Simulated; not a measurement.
# NaH2, revPBE: a self-consistent calculation at fixed positions

Program: an electronic-structure code (development build), plane waves with its own PAW datasets. The cell is a crystal's, with a point defect. It was generated, and needn't be a real material.

## Input

Lengths are in Å, energies in eV and positions fractional. Keys for the starting density, mixing and convergence are left out.

```yaml
crystal:
  lattice:
    - [-2.44113, 0.056958, 2.382944]
    - [2.483798, -0.029882, 2.425612]
    - [-0.08684, 4.836162, 0.027076]
  atoms:
    - { symbol: Na, position: [0.001847, 0.005093, 0.996572] }
    - { symbol: H, position: [0.012494, 0.990173, 0.524422] }
    - { symbol: H, position: [0.541013, 0.467466, 0.019973] }
kpoints:
  mp_grid: { grid: [5, 5, 4], shift: [0.0, 0.5, 0.5] }
magnetization:
  spin_polarized: false
scf:
  occupations: { method: fermi_dirac }
  lower_state_search: "off"
hamiltonian:
  pseudopotentials: { kind: paw }
  xc: revpbe
basis:
  ecutwfc: 420
```

## Result

- Free energy: -1517.8463 eV per cell, -505.9488 eV per atom (its zero depends on the PAW datasets)
- Energy extrapolated to zero smearing: -1517.8018 eV per cell
- Valence electrons: 11
- k-points at the start of the run: 50
- Spin: not polarised

Electrons near each atom are the smooth valence density's integral over a sphere (radii in Å: Na 1.40, H 0.66). The spheres may overlap, only waves up to 11 Å⁻¹ are summed, and the values aren't ionic charges.

| Atom | Electrons |
|---|---|
| Na 1 | 8.21 |
| H 2 | 0.50 |
| H 3 | 0.56 |

Long-wave Fourier components of the smooth valence density, as its integral over the cell times exp(-iG·r), in electrons:

| h k l | d, Å | Re | Im |
|---|---|---|---|
| 0 0 1 | 4.834 | 7.70 | 0.19 |
| 0 1 0 | 3.470 | 6.90 | -0.36 |
| 1 0 0 | 3.409 | 6.88 | 0.09 |
| 0 1 -1 | 2.842 | 5.25 | -0.72 |
| 1 0 1 | 2.830 | 5.27 | 0.48 |
| 0 1 1 | 2.797 | 5.19 | -0.07 |
| 1 0 -1 | 2.744 | 5.17 | -0.17 |
| 1 -1 0 | 2.461 | 7.13 | -0.21 |
| 0 0 2 | 2.417 | 7.07 | -0.03 |
| 1 1 0 | 2.404 | 7.07 | -0.30 |
| 1 -1 1 | 2.225 | 5.75 | 0.09 |
| 1 1 1 | 2.163 | 5.71 | -0.13 |
| 1 -1 -1 | 2.162 | 5.68 | -0.18 |
| 1 1 -1 | 2.142 | 5.66 | -0.40 |

This state isn't known to be the ground state.
